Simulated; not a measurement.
# Te2Os2, PBE: a self-consistent calculation at fixed positions

Program: an electronic-structure code (development build), plane waves with its own PAW datasets. The cell is a known structure type with other elements put in, then strained and with its atoms displaced. It was generated, and needn't be a real material.

## Input

Lengths are in Å, energies in eV and positions fractional. Keys for the starting density, mixing and convergence are left out.

```yaml
crystal:
  lattice:
    - [1.919502, 3.482758, -0.07268]
    - [-1.900004, 3.471501, -0.076601]
    - [0.006592, -0.144882, 6.642508]
  atoms:
    - { symbol: Te, position: [0.982029, 0.026181, 0.007901] }
    - { symbol: Te, position: [0.998721, 0.991845, 0.485735] }
    - { symbol: Os, position: [0.329908, 0.332406, 0.260499] }
    - { symbol: Os, position: [0.684011, 0.645536, 0.724916] }
kpoints:
  mp_grid: { grid: [5, 5, 3], shift: [0.5, 0.0, 0.0] }
magnetization:
  spin_polarized: false
scf:
  occupations: { method: fermi_dirac }
  lower_state_search: "off"
hamiltonian:
  pseudopotentials: { kind: paw }
  xc: pbe
basis:
  ecutwfc: 420
```

## Result

- Free energy: -36724.2104 eV per cell, -9181.0526 eV per atom (its zero depends on the PAW datasets)
- Energy extrapolated to zero smearing: -36724.1442 eV per cell
- Valence electrons: 64
- k-points at the start of the run: 38
- Spin: not polarised

Electrons near each atom are the smooth valence density's integral over a sphere (radii in Å: Te 1.40, Os 1.40). The spheres may overlap, only waves up to 11 Å⁻¹ are summed, and the values aren't ionic charges.

| Atom | Electrons |
|---|---|
| Te 1 | 14.08 |
| Te 2 | 14.26 |
| Os 3 | 14.80 |
| Os 4 | 14.65 |

Long-wave Fourier components of the smooth valence density, as its integral over the cell times exp(-iG·r), in electrons:

| h k l | d, Å | Re | Im |
|---|---|---|---|
| 0 0 1 | 6.638 | -3.10 | -2.08 |
| 1 1 0 | 3.475 | 10.5 | -0.17 |
| 1 0 0 | 3.356 | 11.4 | 1.60 |
| 0 1 0 | 3.339 | 9.00 | -1.94 |
| 0 0 2 | 3.319 | 0.56 | -1.00 |
| 1 1 -1 | 3.135 | -15.3 | 0.57 |
| 1 1 1 | 3.025 | 16.8 | -1.12 |
| 1 0 -1 | 3.018 | 17.0 | 0.71 |
| 0 1 -1 | 3.010 | 16.2 | -0.31 |
| 1 0 1 | 2.972 | -15.1 | -0.33 |
| 0 1 1 | 2.956 | -13.7 | -4.84 |
| 1 1 -2 | 2.454 | 24.9 | -1.20 |
| 1 0 -2 | 2.382 | 17.7 | -0.12 |
| 0 1 -2 | 2.381 | 19.6 | -1.54 |

This state isn't known to be the ground state.
